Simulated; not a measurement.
# S8Ge8, a composed functional: a self-consistent calculation at fixed positions

Program: an electronic-structure code (development build), plane waves with its own PAW datasets. The cell is a slab in vacuum. It was generated, and needn't be a real material.

## Input

Lengths are in Å, energies in eV and positions fractional. Keys for the starting density, mixing and convergence are left out.

```yaml
crystal:
  lattice:
    - [10.270852, 0.0, 0.0]
    - [-0.252618, -5.535206, 0.0]
    - [0.0, 0.0, 21.67583595]
  atoms:
    - { symbol: S, position: [0.85224, 0.85651, 0.46666311] }
    - { symbol: S, position: [0.855357, 0.294394, 0.59204419] }
    - { symbol: S, position: [0.6457, 0.338906, 0.467037] }
    - { symbol: S, position: [0.666068, 0.810591, 0.59444742] }
    - { symbol: S, position: [0.344941, 0.125685, 0.41519337] }
    - { symbol: S, position: [0.357784, 0.577878, 0.53399366] }
    - { symbol: S, position: [0.15125, 0.596236, 0.41183738] }
    - { symbol: S, position: [0.145827, 0.074654, 0.53169456] }
    - { symbol: Ge, position: [0.133764, 0.182964, 0.39510006] }
    - { symbol: Ge, position: [0.128816, 0.625779, 0.51279918] }
    - { symbol: Ge, position: [0.36642, 0.688468, 0.39214174] }
    - { symbol: Ge, position: [0.382388, 0.163657, 0.51023114] }
    - { symbol: Ge, position: [0.634932, 0.765239, 0.48775428] }
    - { symbol: Ge, position: [0.619674, 0.258874, 0.60785826] }
    - { symbol: Ge, position: [0.875083, 0.262349, 0.48304704] }
    - { symbol: Ge, position: [0.896298, 0.747143, 0.60632253] }
kpoints:
  mp_grid: { grid: [2, 3, 1], shift: [0.0, 0.5, 0.0] }
magnetization:
  spin_polarized: false
scf:
  occupations: { method: fermi_dirac }
  lower_state_search: "off"
hamiltonian:
  pseudopotentials: { kind: paw }
  xc: { exchange: { rpbe: 0.82, b88: 0.18 }, correlation: lda }
efield:
  axis: 3
  dipole_correction: true
basis:
  ecutwfc: 420
```

## Result

- Free energy: -42077.4186 eV per cell, -2629.8387 eV per atom (its zero depends on the PAW datasets)
- Energy extrapolated to zero smearing: -42077.3975 eV per cell
- Valence electrons: 160
- k-points at the start of the run: 4
- Spin: not polarised

Electrons near each atom are the smooth valence density's integral over a sphere (radii in Å: S 1.32, Ge 1.40). The spheres may overlap, only waves up to 11 Å⁻¹ are summed, and the values aren't ionic charges.

| Atom | Electrons |
|---|---|
| S 1 | 5.41 |
| S 2 | 5.39 |
| S 3 | 5.34 |
| S 4 | 5.40 |
| S 5 | 5.65 |
| S 6 | 5.34 |
| S 7 | 5.59 |
| S 8 | 5.29 |
| Ge 9 | 12.80 |
| Ge 10 | 12.89 |
| Ge 11 | 12.62 |
| Ge 12 | 13.06 |
| Ge 13 | 12.89 |
| Ge 14 | 12.48 |
| Ge 15 | 12.89 |
| Ge 16 | 12.50 |

Long-wave Fourier components of the smooth valence density, as its integral over the cell times exp(-iG·r), in electrons:

| h k l | d, Å | Re | Im |
|---|---|---|---|
| 0 0 1 | 21.676 | -142 | -0.02 |
| 0 0 2 | 10.838 | 95.8 | 0.57 |
| 1 0 0 | 10.260 | 1.40 | -1.65 |
| 1 0 1 | 9.274 | -26.9 | 1.87 |
| 1 0 -1 | 9.274 | 24.5 | 0.91 |
| 1 0 2 | 7.451 | 38.1 | -1.33 |
| 1 0 -2 | 7.451 | -36.9 | -0.02 |
| 0 0 3 | 7.225 | -42.5 | -1.75 |
| 1 0 3 | 5.907 | -28.8 | 0.09 |
| 1 0 -3 | 5.907 | 29.4 | -0.67 |
| 0 1 0 | 5.535 | -2.13 | -2.69 |
| 0 0 4 | 5.419 | 3.24 | 3.16 |
| 0 1 1 | 5.363 | 1.50 | 2.15 |
| 0 1 -1 | 5.363 | 2.32 | 3.20 |

This state isn't known to be the ground state.
